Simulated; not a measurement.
# Br4F12, r2SCAN: a self-consistent calculation at fixed positions

Program: an electronic-structure code (development build), plane waves with its own PAW datasets. The cell is a known structure type with other elements put in, then strained and with its atoms displaced. It was generated, and needn't be a real material.

## Input

Lengths are in Å, energies in eV and positions fractional. Keys for the starting density, mixing and convergence are left out.

```yaml
crystal:
  lattice:
    - [9.456935, -0.232349, 0.261733]
    - [-0.160431, 6.245219, -0.22632]
    - [0.134131, -0.167975, 4.933845]
  atoms:
    - { symbol: Br, position: [0.180931, 0.222089, 0.353523] }
    - { symbol: Br, position: [0.349869, 0.734908, 0.847789] }
    - { symbol: Br, position: [0.646047, 0.261443, 0.129361] }
    - { symbol: Br, position: [0.831755, 0.76921, 0.627511] }
    - { symbol: F, position: [0.039303, 0.244877, 0.093715] }
    - { symbol: F, position: [0.451228, 0.749204, 0.614319] }
    - { symbol: F, position: [0.548627, 0.262152, 0.41907] }
    - { symbol: F, position: [0.964925, 0.766895, 0.903531] }
    - { symbol: F, position: [0.132005, 0.519143, 0.3746] }
    - { symbol: F, position: [0.370216, 0.476599, 0.868257] }
    - { symbol: F, position: [0.657687, 0.009359, 0.159969] }
    - { symbol: F, position: [0.873705, 0.046162, 0.633253] }
    - { symbol: F, position: [0.836921, 0.486625, 0.68023] }
    - { symbol: F, position: [0.645443, 0.546934, 0.124276] }
    - { symbol: F, position: [0.330237, 0.038056, 0.842539] }
    - { symbol: F, position: [0.145533, 0.997395, 0.35732] }
kpoints:
  mp_grid: { grid: [2, 3, 4], shift: [0.5, 0.0, 0.0] }
magnetization:
  spin_polarized: false
scf:
  occupations: { method: fermi_dirac }
  lower_state_search: "off"
hamiltonian:
  pseudopotentials: { kind: paw }
  xc: r2scan
basis:
  ecutwfc: 500
```

## Result

- Free energy: -20860.2766 eV per cell, -1303.7673 eV per atom (its zero depends on the PAW datasets)
- Energy extrapolated to zero smearing: -20860.2738 eV per cell
- Valence electrons: 112
- k-points at the start of the run: 12
- Spin: not polarised

Electrons near each atom are the smooth valence density's integral over a sphere (radii in Å: Br 1.40, F 0.96). The spheres may overlap, only waves up to 11 Å⁻¹ are summed, and the values aren't ionic charges.

| Atom | Electrons |
|---|---|
| Br 1 | 8.43 |
| Br 2 | 8.99 |
| Br 3 | 8.28 |
| Br 4 | 6.82 |
| F 5 | 6.61 |
| F 6 | 7.01 |
| F 7 | 6.79 |
| F 8 | 6.59 |
| F 9 | 6.68 |
| F 10 | 6.84 |
| F 11 | 6.89 |
| F 12 | 6.73 |
| F 13 | 6.71 |
| F 14 | 6.76 |
| F 15 | 6.71 |
| F 16 | 7.05 |

Long-wave Fourier components of the smooth valence density, as its integral over the cell times exp(-iG·r), in electrons:

| h k l | d, Å | Re | Im |
|---|---|---|---|
| 1 0 0 | 9.438 | -0.05 | -0.10 |
| 0 1 0 | 6.229 | 0.74 | -2.68 |
| 1 -1 0 | 5.316 | 5.23 | -1.98 |
| 1 1 0 | 5.089 | 3.68 | -2.11 |
| 0 0 1 | 4.919 | 0.66 | 2.47 |
| 2 0 0 | 4.719 | 0.73 | -0.68 |
| 1 0 1 | 4.459 | -4.29 | 0.20 |
| 1 0 -1 | 4.272 | -5.69 | 1.84 |
| 0 1 -1 | 3.995 | 17.6 | 2.04 |
| 2 -1 0 | 3.850 | 16.4 | -0.84 |
| 1 -1 1 | 3.779 | 3.47 | -0.73 |
| 0 1 1 | 3.739 | -21.2 | -1.31 |
| 2 1 0 | 3.678 | -19.8 | 1.27 |
| 1 1 -1 | 3.587 | -2.36 | -3.32 |

This state isn't known to be the ground state.
